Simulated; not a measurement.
# Sb4Te4S2, PBE: a self-consistent calculation at fixed positions

Program: an electronic-structure code (development build), plane waves with its own PAW datasets. The cell is a slab in vacuum. It was generated, and needn't be a real material.

## Input

Lengths are in Å, energies in eV and positions fractional. Keys for the starting density, mixing and convergence are left out.

```yaml
crystal:
  lattice:
    - [4.346178, 0.0, 0.0]
    - [0.136758, 10.397369, 0.0]
    - [0.0, 0.0, 19.704322]
  atoms:
    - { symbol: Sb, position: [0.590409, 0.207553, 0.060818] }
    - { symbol: Sb, position: [0.08098, 0.292714, 0.235952] }
    - { symbol: Sb, position: [0.083962, 0.907379, 0.156157] }
    - { symbol: Sb, position: [0.587376, 0.995329, 0.331991] }
    - { symbol: Te, position: [0.039891, 0.408968, 0.097281] }
    - { symbol: Te, position: [0.575834, 0.504913, 0.269689] }
    - { symbol: Te, position: [0.561803, 0.705386, 0.118034] }
    - { symbol: Te, position: [0.102495, 0.771343, 0.297771] }
    - { symbol: S, position: [0.077274, 0.007756, 0.025336] }
    - { symbol: S, position: [0.574853, 0.108357, 0.199996] }
kpoints:
  mp_grid: { grid: [4, 2, 1], shift: [0.5, 0.0, 0.0] }
magnetization:
  spin_polarized: false
scf:
  occupations: { method: fermi_dirac }
  lower_state_search: "off"
hamiltonian:
  pseudopotentials: { kind: paw }
  xc: pbe
basis:
  ecutwfc: 420
```

## Result

- Free energy: -55659.9005 eV per cell, -5565.9900 eV per atom (its zero depends on the PAW datasets)
- Energy extrapolated to zero smearing: -55659.7758 eV per cell
- Valence electrons: 136
- k-points at the start of the run: 4
- Spin: not polarised

Electrons near each atom are the smooth valence density's integral over a sphere (radii in Å: Sb 1.40, Te 1.40, S 1.32). The spheres may overlap, only waves up to 11 Å⁻¹ are summed, and the values aren't ionic charges.

| Atom | Electrons |
|---|---|
| Sb 1 | 12.77 |
| Sb 2 | 12.80 |
| Sb 3 | 12.80 |
| Sb 4 | 12.79 |
| Te 5 | 13.99 |
| Te 6 | 13.93 |
| Te 7 | 13.91 |
| Te 8 | 13.88 |
| S 9 | 5.01 |
| S 10 | 5.10 |

Long-wave Fourier components of the smooth valence density, as its integral over the cell times exp(-iG·r), in electrons:

| h k l | d, Å | Re | Im |
|---|---|---|---|
| 0 0 1 | 19.704 | 41.5 | -102 |
| 0 1 0 | 10.397 | 5.85 | -0.94 |
| 0 0 2 | 9.852 | -36.0 | -35.1 |
| 0 1 1 | 9.196 | 2.17 | -12.8 |
| 0 1 -1 | 9.196 | -7.15 | -9.93 |
| 0 1 2 | 7.152 | -3.94 | -2.59 |
| 0 1 -2 | 7.152 | 13.0 | -18.9 |
| 0 0 3 | 6.568 | 6.53 | -3.75 |
| 0 1 3 | 5.553 | 5.70 | -6.69 |
| 0 1 -3 | 5.553 | 9.33 | 4.11 |
| 0 2 0 | 5.199 | -3.53 | 14.6 |
| 0 2 1 | 5.027 | 3.39 | 4.00 |
| 0 2 -1 | 5.027 | -24.5 | 1.01 |
| 0 0 4 | 4.926 | -3.92 | -36.6 |

This state isn't known to be the ground state.
